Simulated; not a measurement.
# OBe, a composed functional: a self-consistent calculation at fixed positions

Program: an electronic-structure code (development build), plane waves with its own PAW datasets. The cell is a known structure type with other elements put in, at an estimated volume. It was generated, and needn't be a real material.

## Input

Lengths are in Å, energies in eV and positions fractional. Keys for the starting density, mixing and convergence are left out.

```yaml
crystal:
  lattice:
    - [0.0, 1.968965, 1.968965]
    - [1.968965, 0.0, 1.968965]
    - [1.968965, 1.968965, 0.0]
  atoms:
    - { symbol: O, position: [0.0, 0.0, 0.0] }
    - { symbol: Be, position: [0.5, 0.5, 0.5] }
kpoints:
  mp_grid: { grid: [8, 8, 8], shift: [0.0, 0.0, 0.0] }
magnetization:
  spin_polarized: false
scf:
  occupations: { method: tetrahedron }
  lower_state_search: "off"
hamiltonian:
  pseudopotentials: { kind: paw }
  xc: { exchange: { pbe: 0.25, slater: 0.75 }, correlation: lda }
basis:
  ecutwfc: 420
```

## Result

- Free energy: -652.1344 eV per cell, -326.0672 eV per atom (its zero depends on the PAW datasets)
- Valence electrons: 8
- k-points at the start of the run: 29
- Spin: not polarised

Electrons near each atom are the smooth valence density's integral over a sphere (radii in Å: O 0.95, Be 1.31). The spheres may overlap, only waves up to 11 Å⁻¹ are summed, and the values aren't ionic charges.

| Atom | Electrons |
|---|---|
| O 1 | 5.72 |
| Be 2 | 2.23 |

Long-wave Fourier components of the smooth valence density, as the integral over the cell of the density times exp(-iG·r), in electrons:

| h k l | d, Å | Re | Im |
|---|---|---|---|
| 0 0 1 | 2.274 | 3.43 | 0.00 |
| 0 1 0 | 2.274 | 3.43 | 0.00 |
| 1 0 0 | 2.274 | 3.43 | 0.00 |
| 1 1 1 | 2.274 | 3.43 | 0.00 |
| 0 1 1 | 1.969 | 2.97 | 0.00 |
| 1 0 1 | 1.969 | 2.97 | 0.00 |
| 1 1 0 | 1.969 | 2.97 | 0.00 |
| 0 1 -1 | 1.392 | 1.42 | 0.00 |
| 1 0 -1 | 1.392 | 1.42 | 0.00 |
| 1 1 2 | 1.392 | 1.42 | 0.00 |
| 1 2 1 | 1.392 | 1.42 | 0.00 |
| 1 -1 0 | 1.392 | 1.42 | 0.00 |
| 2 1 1 | 1.392 | 1.42 | 0.00 |
| 0 1 2 | 1.187 | 0.96 | 0.00 |

This state isn't known to be the ground state.
